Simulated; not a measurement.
# CrO2H, PBEsol: a self-consistent calculation at fixed positions

Program: an electronic-structure code (development build), plane waves with its own PAW datasets. The cell is strained, with displaced atoms. It was generated, and needn't be a real material.

## Input

Lengths are in Å, energies in eV and positions fractional. Keys for the starting density, mixing and convergence are left out.

```yaml
crystal:
  lattice:
    - [2.986707, 0.081982, -0.007233]
    - [-1.422355, 2.564684, 0.043111]
    - [-0.05822, -1.668466, 4.538944]
  atoms:
    - { symbol: Cr, position: [0.981887, 0.996868, 0.987448], spin: 3, spin_axis: [1.0, 0.0, 0.0] }
    - { symbol: O, position: [0.614852, 0.202946, 0.794808] }
    - { symbol: O, position: [0.414416, 0.783236, 0.234675] }
    - { symbol: H, position: [0.523474, 0.987439, 0.47179] }
kpoints:
  mp_grid: { grid: [7, 7, 4], shift: [0.5, 0.5, 0.5] }
magnetization:
  noncollinear: true
  spin_orbit: false
  spin_spiral: { q: [-0.093, -0.053, -0.099] }
scf:
  occupations: { method: gaussian, width: 0.0456 }
hamiltonian:
  pseudopotentials: { kind: paw }
  xc: pbesol
basis:
  ecutwfc: 420
```

## Result

- Free energy: -4487.7501 eV per cell, -1121.9375 eV per atom (its zero depends on the PAW datasets)
- Energy extrapolated to zero smearing: -4487.7501 eV per cell
- Valence electrons: 27
- k-points at the start of the run: 98
- Spin: spinor wavefunctions

Electrons near each atom are the smooth valence density's integral over a sphere (radii in Å: Cr 1.40, O 0.95, H 0.66). The spheres may overlap, only waves up to 11 Å⁻¹ are summed, and the values aren't ionic charges. The spin moments are the program's own, under a smooth weight round each atom that overlaps its neighbours', so an atom can show some of a neighbour's spin and they needn't add up to the total. Each is in the spiral's frame at its atom.

| Atom | Electrons | Spin moment (x, y, z), μB |
|---|---|---|
| Cr 1 | 14.17 | 2.58, 0.00, 0.00 |
| O 2 | 5.77 | 0.43, -0.11, 0.00 |
| O 3 | 5.80 | 0.26, 0.07, 0.00 |
| H 4 | 0.81 | 0.04, 0.00, 0.00 |

Long-wave Fourier components of the smooth valence density, as the integral over the cell of the density times exp(-iG·r), in electrons:

| h k l | d, Å | Re | Im |
|---|---|---|---|
| 0 0 1 | 4.564 | 12.6 | 0.57 |
| 1 0 0 | 2.608 | 1.46 | 1.64 |
| 0 1 -1 | 2.542 | 0.78 | -1.44 |
| 1 -1 0 | 2.496 | 1.79 | 1.66 |
| 1 0 -1 | 2.464 | 11.7 | 0.17 |
| 0 1 0 | 2.457 | 10.4 | 0.27 |
| 1 -1 1 | 2.357 | 11.4 | 0.50 |
| 0 0 2 | 2.282 | 1.30 | 2.54 |
| 1 0 1 | 2.107 | 2.58 | 2.26 |
| 1 -1 -1 | 2.054 | 2.34 | 0.18 |
| 0 1 -2 | 2.042 | 3.48 | -1.87 |
| 0 1 1 | 1.915 | 11.7 | 0.26 |
| 1 0 -2 | 1.895 | 11.4 | 0.37 |
| 1 -1 2 | 1.840 | 10.4 | -0.16 |

This state isn't known to be the ground state.
